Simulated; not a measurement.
# Ca3Yb, a composed functional: a self-consistent calculation at fixed positions

Program: an electronic-structure code (development build), plane waves with its own PAW datasets. The cell is a known structure type with other elements put in, at an estimated volume. It was generated, and needn't be a real material.

## Input

Lengths are in Å, energies in eV and positions fractional. Keys for the starting density, mixing and convergence are left out.

```yaml
crystal:
  lattice:
    - [4.783069, 0.0, 0.0]
    - [0.0, 4.783069, 0.0]
    - [0.0, 0.0, 4.783069]
  atoms:
    - { symbol: Ca, position: [0.0, 0.5, 0.5] }
    - { symbol: Ca, position: [0.5, 0.0, 0.5] }
    - { symbol: Ca, position: [0.5, 0.5, 0.0] }
    - { symbol: Yb, position: [0.0, 0.0, 0.0] }
kpoints:
  mp_grid: { grid: [2, 2, 2], shift: [0, 0, 0] }
magnetization:
  spin_polarized: false
scf:
  occupations: { method: fermi_dirac }
hamiltonian:
  pseudopotentials: { kind: paw }
  xc: { preset: r2scan0, exx: 0.238 }
basis:
  ecutwfc: 500
```

## Result

The hybrid ran on the mesh above. Its free energy and density were then corrected to a 4×4×4 mesh, by adding the change that an r2SCAN run showed between the two meshes.

- Free energy: -19262.7828 eV per cell, -4815.6957 eV per atom (its zero depends on the PAW datasets)
- Valence electrons: 54
- k-points at the start of the run: 4
- Spin: not polarised

Electrons near each atom are the smooth valence density's integral over a sphere (radii in Å: Ca 1.40, Yb 1.40). The spheres may overlap, only waves up to 11 Å⁻¹ are summed, and the values aren't ionic charges.

| Atom | Electrons |
|---|---|
| Ca 1 | 8.55 |
| Ca 2 | 8.55 |
| Ca 3 | 8.55 |
| Yb 4 | 22.21 |

Long-wave Fourier components of the smooth valence density, as its integral over the cell times exp(-iG·r), in electrons:

| h k l | d, Å | Re | Im |
|---|---|---|---|
| 0 0 1 | 4.783 | 12.6 | 0.00 |
| 0 1 0 | 4.783 | 12.6 | 0.00 |
| 1 0 0 | 4.783 | 12.6 | 0.00 |
| 0 1 1 | 3.382 | 11.5 | 0.00 |
| 0 1 -1 | 3.382 | 11.5 | 0.00 |
| 1 0 1 | 3.382 | 11.5 | 0.00 |
| 1 0 -1 | 3.382 | 11.5 | 0.00 |
| 1 1 0 | 3.382 | 11.5 | 0.00 |
| 1 -1 0 | 3.382 | 11.5 | 0.00 |
| 1 1 1 | 2.761 | 30.9 | 0.00 |
| 1 1 -1 | 2.761 | 30.9 | 0.00 |
| 1 -1 1 | 2.761 | 30.9 | 0.00 |
| 1 -1 -1 | 2.761 | 30.9 | 0.00 |
| 0 0 2 | 2.392 | 28.1 | 0.00 |

This state isn't known to be the ground state.
